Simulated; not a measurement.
# AgFeO2Co4, a composed functional: a self-consistent calculation at fixed positions

Program: an electronic-structure code (development build), plane waves with its own PAW datasets. The cell is a stack of two films. It was generated, and needn't be a real material.

## Input

Lengths are in Å, energies in eV and positions fractional. Keys for the starting density, mixing and convergence are left out.

```yaml
crystal:
  lattice:
    - [4.079878, -0.008963, 0.010301]
    - [-2.032177, -3.523332, -0.005761]
    - [0.018141, 0.001241, 7.183442]
  atoms:
    - { symbol: Ag, position: [0.928026, 0.004448, 0.284731] }
    - { symbol: Fe, position: [0.262317, 0.669381, 0.170945] }
    - { symbol: O, position: [0.632, 0.469799, 0.574953] }
    - { symbol: O, position: [0.322387, 0.798325, 0.691014] }
    - { symbol: Co, position: [0.299349, 0.286932, 0.867211] }
    - { symbol: Co, position: [0.979133, 0.14991, 0.625995] }
    - { symbol: Co, position: [0.814305, 0.291383, 0.869703] }
    - { symbol: Co, position: [0.791356, 0.785794, 0.863191] }
kpoints:
  mp_grid: { grid: [5, 5, 3], shift: [0.0, 0.0, 0.5] }
magnetization:
  spin_polarized: false
scf:
  occupations: { method: fermi_dirac }
  lower_state_search: "off"
hamiltonian:
  pseudopotentials: { kind: paw }
  xc: { exchange: { rpbe: 0.35, slater: 0.65 }, correlation: vwn5 }
basis:
  ecutwfc: 420
```

## Result

- Free energy: -33476.6662 eV per cell, -4184.5833 eV per atom (its zero depends on the PAW datasets)
- Energy extrapolated to zero smearing: -33476.3064 eV per cell
- Valence electrons: 115
- k-points at the start of the run: 38
- Spin: not polarised

Electrons near each atom are the smooth valence density's integral over a sphere (radii in Å: Ag 1.40, Fe 1.40, O 0.95, Co 1.39). The spheres may overlap, only waves up to 11 Å⁻¹ are summed, and the values aren't ionic charges.

| Atom | Electrons |
|---|---|
| Ag 1 | 18.12 |
| Fe 2 | 15.35 |
| O 3 | 5.36 |
| O 4 | 5.39 |
| Co 5 | 18.14 |
| Co 6 | 17.11 |
| Co 7 | 18.18 |
| Co 8 | 18.06 |

Long-wave Fourier components of the smooth valence density, as its integral over the cell times exp(-iG·r), in electrons:

| h k l | d, Å | Re | Im |
|---|---|---|---|
| 0 0 1 | 7.183 | 17.1 | 24.6 |
| 0 0 2 | 3.592 | -24.6 | 15.4 |
| 1 0 0 | 3.539 | 24.4 | 7.42 |
| 0 1 0 | 3.528 | 9.01 | -9.94 |
| 1 -1 0 | 3.525 | 19.9 | 22.2 |
| 1 0 1 | 3.180 | -18.1 | -3.00 |
| 1 -1 1 | 3.170 | 0.72 | 6.00 |
| 1 0 -1 | 3.169 | 7.24 | -0.06 |
| 0 1 -1 | 3.167 | -31.0 | 8.20 |
| 0 1 1 | 3.166 | 11.6 | -2.79 |
| 1 -1 -1 | 3.159 | -7.91 | -11.1 |
| 1 0 2 | 2.526 | -29.1 | 4.79 |
| 1 -1 2 | 2.522 | 7.64 | 7.94 |
| 0 1 -2 | 2.517 | -21.7 | -8.58 |

This state isn't known to be the ground state.
